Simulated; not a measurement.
# Re2Ga2Ge2, a composed functional: a self-consistent calculation at fixed positions

Program: an electronic-structure code (development build), plane waves with its own PAW datasets. The cell is a known structure type with other elements put in, at an estimated volume. It was generated, and needn't be a real material.

## Input

Lengths are in Å, energies in eV and positions fractional. Keys for the starting density, mixing and convergence are left out.

```yaml
crystal:
  lattice:
    - [3.26284, 0.0, 0.0]
    - [0.0, 3.26284, 0.0]
    - [0.0, 0.0, 8.227073]
  atoms:
    - { symbol: Re, position: [0.75, 0.75, 0.73063] }
    - { symbol: Re, position: [0.25, 0.25, 0.26937] }
    - { symbol: Ga, position: [0.25, 0.25, 0.9146] }
    - { symbol: Ga, position: [0.75, 0.75, 0.0854] }
    - { symbol: Ge, position: [0.75, 0.75, 0.4152] }
    - { symbol: Ge, position: [0.25, 0.25, 0.5848] }
kpoints:
  mp_grid: { grid: [6, 6, 3], shift: [0.5, 0.5, 0.5] }
magnetization:
  spin_polarized: false
scf:
  occupations: { method: fermi_dirac }
  lower_state_search: "off"
hamiltonian:
  pseudopotentials: { kind: paw }
  xc: { exchange: b88, correlation: pbe }
basis:
  ecutwfc: 420
```

## Result

- Free energy: -38007.4288 eV per cell, -6334.5715 eV per atom (its zero depends on the PAW datasets)
- Energy extrapolated to zero smearing: -38007.4250 eV per cell
- Valence electrons: 84
- k-points at the start of the run: 12
- Spin: not polarised

Electrons near each atom are the smooth valence density's integral over a sphere (radii in Å: Re 1.40, Ga 1.40, Ge 1.40). The spheres may overlap, only waves up to 11 Å⁻¹ are summed, and the values aren't ionic charges.

| Atom | Electrons |
|---|---|
| Re 1 | 13.85 |
| Re 2 | 13.85 |
| Ga 3 | 12.29 |
| Ga 4 | 12.29 |
| Ge 5 | 13.52 |
| Ge 6 | 13.52 |

Long-wave Fourier components of the smooth valence density, as its integral over the cell times exp(-iG·r), in electrons:

| h k l | d, Å | Re | Im |
|---|---|---|---|
| 0 0 1 | 8.227 | -4.97 | 0.00 |
| 0 0 2 | 4.114 | 0.04 | 0.00 |
| 0 1 1 | 3.033 | 2.62 | 0.00 |
| 0 1 -1 | 3.033 | -2.62 | 0.00 |
| 1 0 1 | 3.033 | 2.62 | 0.00 |
| 1 0 -1 | 3.033 | -2.62 | 0.00 |
| 0 0 3 | 2.742 | 5.20 | 0.00 |
| 0 1 2 | 2.556 | 2.49 | 0.00 |
| 0 1 -2 | 2.556 | -2.49 | 0.00 |
| 1 0 2 | 2.556 | 2.49 | 0.00 |
| 1 0 -2 | 2.556 | -2.49 | 0.00 |
| 1 1 0 | 2.307 | -43.4 | 0.00 |
| 1 -1 0 | 2.307 | 43.4 | 0.00 |
| 1 1 1 | 2.221 | 2.12 | 0.00 |

This state isn't known to be the ground state.
